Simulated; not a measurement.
# Ga3Gd, PBE: a self-consistent calculation at fixed positions

Program: an electronic-structure code (development build), plane waves with its own PAW datasets. The cell is a known structure type with other elements put in, then strained and with its atoms displaced. It was generated, and needn't be a real material.

## Input

Lengths are in Å, energies in eV and positions fractional. Keys for the starting density, mixing and convergence are left out.

```yaml
crystal:
  lattice:
    - [4.223839, -0.005052, 0.021036]
    - [-0.005052, 4.11647, -0.013882]
    - [0.021036, -0.013882, 4.362817]
  atoms:
    - { symbol: Ga, position: [0.995918, 0.509175, 0.486196] }
    - { symbol: Ga, position: [0.505889, 0.040863, 0.500313] }
    - { symbol: Ga, position: [0.589175, 0.461821, 0.017003] }
    - { symbol: Gd, position: [0.978439, 0.935205, 0.994825] }
kpoints:
  mp_grid: { grid: [4, 5, 4], shift: [0.0, 0.5, 0.5] }
magnetization:
  spin_polarized: false
scf:
  occupations: { method: fermi_dirac }
  lower_state_search: "off"
hamiltonian:
  pseudopotentials: { kind: paw }
  xc: pbe
basis:
  ecutwfc: 420
```

## Result

- Free energy: -20675.5346 eV per cell, -5168.8837 eV per atom (its zero depends on the PAW datasets)
- Energy extrapolated to zero smearing: -20675.1609 eV per cell
- Valence electrons: 57
- k-points at the start of the run: 40
- Spin: not polarised

Electrons near each atom are the smooth valence density's integral over a sphere (radii in Å: Ga 1.40, Gd 1.40). The spheres may overlap, only waves up to 11 Å⁻¹ are summed, and the values aren't ionic charges.

| Atom | Electrons |
|---|---|
| Ga 1 | 12.07 |
| Ga 2 | 11.98 |
| Ga 3 | 12.17 |
| Gd 4 | 16.10 |

Long-wave Fourier components of the smooth valence density, as its integral over the cell times exp(-iG·r), in electrons:

| h k l | d, Å | Re | Im |
|---|---|---|---|
| 0 0 1 | 4.363 | 2.88 | -1.61 |
| 1 0 0 | 4.224 | 4.28 | 8.15 |
| 0 1 0 | 4.116 | 1.56 | 0.71 |
| 1 0 1 | 3.050 | 3.33 | 6.12 |
| 1 0 -1 | 3.020 | 2.28 | 5.39 |
| 0 1 -1 | 3.004 | 1.40 | 1.75 |
| 0 1 1 | 2.984 | 0.75 | 5.83 |
| 1 -1 0 | 2.951 | -1.53 | -11.9 |
| 1 1 0 | 2.944 | -0.28 | 5.41 |
| 1 -1 1 | 2.458 | 29.0 | -5.26 |
| 1 1 1 | 2.443 | 30.0 | -0.60 |
| 1 1 -1 | 2.438 | 30.7 | -0.82 |
| 1 -1 -1 | 2.432 | 29.9 | -5.91 |
| 0 0 2 | 2.181 | 29.3 | 0.14 |

This state isn't known to be the ground state.
